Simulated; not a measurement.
# F12K4Ir2, PBE: a self-consistent calculation at fixed positions

Program: an electronic-structure code (development build), plane waves with its own PAW datasets. The cell is a slab in vacuum. It was generated, and needn't be a real material.

## Input

Lengths are in Å, energies in eV and positions fractional. Keys for the starting density, mixing and convergence are left out.

```yaml
crystal:
  lattice:
    - [6.021961, 0.0, 0.0]
    - [-2.858027, -5.033208, 0.0]
    - [0.0, 0.0, 22.96179108]
  atoms:
    - { symbol: F, position: [0.8569, 0.164277, 0.45267483] }
    - { symbol: F, position: [0.898003, 0.19427, 0.65614618] }
    - { symbol: F, position: [0.338961, 0.158764, 0.44509333] }
    - { symbol: F, position: [0.356914, 0.189333, 0.65568583] }
    - { symbol: F, position: [0.859271, 0.707475, 0.45149911] }
    - { symbol: F, position: [0.902028, 0.72592, 0.65832856] }
    - { symbol: F, position: [0.17636, 0.855584, 0.35452122] }
    - { symbol: F, position: [0.19098, 0.851729, 0.56460275] }
    - { symbol: F, position: [0.137842, 0.294579, 0.35249929] }
    - { symbol: F, position: [0.167545, 0.361606, 0.55719985] }
    - { symbol: F, position: [0.679371, 0.839745, 0.35343528] }
    - { symbol: F, position: [0.697408, 0.856501, 0.56517962] }
    - { symbol: K, position: [0.667887, 0.353724, 0.33803637] }
    - { symbol: K, position: [0.710565, 0.352299, 0.54946553] }
    - { symbol: K, position: [0.340632, 0.679671, 0.46474334] }
    - { symbol: K, position: [0.375289, 0.700728, 0.66196363] }
    - { symbol: Ir, position: [0.004597, 0.027065, 0.40725745] }
    - { symbol: Ir, position: [0.062251, 0.041649, 0.6111796] }
kpoints:
  mp_grid: { grid: [4, 4, 1], shift: [0.0, 0.0, 0.0] }
magnetization:
  spin_polarized: false
scf:
  occupations: { method: fermi_dirac }
hamiltonian:
  pseudopotentials: { kind: paw }
  xc: pbe
basis:
  ecutwfc: 420
efield:
  axis: 3
  dipole_correction: true
  amplitude: -0.006
```

## Result

- Free energy: -39726.1753 eV per cell, -2207.0097 eV per atom (its zero depends on the PAW datasets)
- Energy extrapolated to zero smearing: -39725.9279 eV per cell
- Valence electrons: 154
- k-points at the start of the run: 10
- Spin: not polarised

Electrons near each atom are the smooth valence density's integral over a sphere (radii in Å: F 0.96, K 1.40, Ir 1.40). The spheres may overlap, only waves up to 11 Å⁻¹ are summed, and the values aren't ionic charges.

| Atom | Electrons |
|---|---|
| F 1 | 6.80 |
| F 2 | 6.71 |
| F 3 | 6.69 |
| F 4 | 6.75 |
| F 5 | 6.73 |
| F 6 | 6.70 |
| F 7 | 6.64 |
| F 8 | 6.71 |
| F 9 | 6.75 |
| F 10 | 6.68 |
| F 11 | 6.64 |
| F 12 | 6.65 |
| K 13 | 7.78 |
| K 14 | 7.80 |
| K 15 | 7.81 |
| K 16 | 7.80 |
| Ir 17 | 16.72 |
| Ir 18 | 16.47 |

Long-wave Fourier components of the smooth valence density, as the integral over the cell of the density times exp(-iG·r), in electrons:

| h k l | d, Å | Re | Im |
|---|---|---|---|
| 0 0 1 | 22.962 | -117 | 4.59 |
| 0 0 2 | 11.481 | 34.0 | -3.89 |
| 0 0 3 | 7.654 | 34.6 | -1.77 |
| 0 0 4 | 5.740 | -49.8 | 7.03 |
| 1 0 0 | 5.237 | 31.5 | -6.90 |
| 1 0 1 | 5.106 | -19.1 | 6.99 |
| 1 0 -1 | 5.106 | -31.0 | 3.70 |
| 1 -1 0 | 5.098 | 27.9 | 1.24 |
| 0 1 0 | 5.033 | 31.1 | -4.50 |
| 1 -1 1 | 4.977 | -22.5 | -1.86 |
| 1 -1 -1 | 4.977 | -20.4 | -1.72 |
| 0 1 1 | 4.917 | -26.2 | 3.90 |
| 0 1 -1 | 4.917 | -22.6 | 2.54 |
| 1 0 2 | 4.764 | 2.40 | -2.16 |

This state isn't known to be the ground state.
